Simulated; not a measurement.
# O6KClAs4, PBE: a self-consistent calculation at fixed positions

Program: an electronic-structure code (development build), plane waves with its own PAW datasets. The cell is disordered. It was generated, and needn't be a real material.

## Input

Lengths are in Å, energies in eV and positions fractional. Keys for the starting density, mixing and convergence are left out.

```yaml
crystal:
  lattice:
    - [6.672969, -0.775027, 0.444636]
    - [-0.178349, 6.010814, -0.464033]
    - [1.524818, -0.242171, 6.122426]
  atoms:
    - { symbol: O, position: [0.843863, 0.564284, 0.761385] }
    - { symbol: O, position: [0.699516, 0.188418, 0.973366] }
    - { symbol: O, position: [0.89349, 0.658025, 0.430428] }
    - { symbol: O, position: [0.081044, 0.035092, 0.107325] }
    - { symbol: O, position: [0.138124, 0.552849, 0.523904] }
    - { symbol: O, position: [0.367921, 0.289546, 0.59167] }
    - { symbol: K, position: [0.458499, 0.795422, 0.765353] }
    - { symbol: Cl, position: [0.736629, 0.262498, 0.523934] }
    - { symbol: As, position: [0.396878, 0.388556, 0.19531] }
    - { symbol: As, position: [0.05073, 0.996954, 0.626406] }
    - { symbol: As, position: [0.039514, 0.395797, 0.974076] }
    - { symbol: As, position: [0.747534, 0.76662, 0.143155] }
kpoints:
  mp_grid: { grid: [3, 3, 3], shift: [0.5, 0.5, 0.5] }
magnetization:
  spin_polarized: false
scf:
  occupations: { method: fermi_dirac }
  lower_state_search: "off"
hamiltonian:
  pseudopotentials: { kind: paw }
  xc: pbe
basis:
  ecutwfc: 420
```

## Result

- Free energy: -25424.5110 eV per cell, -2118.7092 eV per atom (its zero depends on the PAW datasets)
- Energy extrapolated to zero smearing: -25424.3465 eV per cell
- Valence electrons: 112
- k-points at the start of the run: 14
- Spin: not polarised

Electrons near each atom are the smooth valence density's integral over a sphere (radii in Å: O 0.95, K 1.40, Cl 1.28, As 1.40). The spheres may overlap, only waves up to 11 Å⁻¹ are summed, and the values aren't ionic charges.

| Atom | Electrons |
|---|---|
| O 1 | 5.25 |
| O 2 | 5.29 |
| O 3 | 5.25 |
| O 4 | 5.28 |
| O 5 | 5.23 |
| O 6 | 5.26 |
| K 7 | 7.80 |
| Cl 8 | 5.96 |
| As 9 | 13.34 |
| As 10 | 13.22 |
| As 11 | 13.31 |
| As 12 | 13.37 |

Long-wave Fourier components of the smooth valence density, as its integral over the cell times exp(-iG·r), in electrons:

| h k l | d, Å | Re | Im |
|---|---|---|---|
| 1 0 0 | 6.360 | 17.5 | 4.25 |
| 0 0 1 | 5.989 | 6.35 | 1.54 |
| 0 1 0 | 5.945 | -11.5 | -5.12 |
| 1 0 1 | 5.192 | 2.24 | 16.9 |
| 1 -1 0 | 4.626 | 19.0 | -0.17 |
| 0 1 -1 | 4.396 | -5.26 | -12.4 |
| 1 -1 1 | 4.276 | -1.04 | -4.21 |
| 1 1 0 | 4.107 | -9.83 | 5.93 |
| 0 1 1 | 4.062 | -4.91 | 4.24 |
| 1 0 -1 | 3.832 | -5.54 | -1.83 |
| 1 1 1 | 3.625 | 4.24 | -0.22 |
| 1 -1 -1 | 3.252 | -0.40 | 32.7 |
| 2 0 1 | 3.232 | 5.69 | 6.76 |
| 1 1 -1 | 3.190 | -28.3 | -13.4 |

This state isn't known to be the ground state.
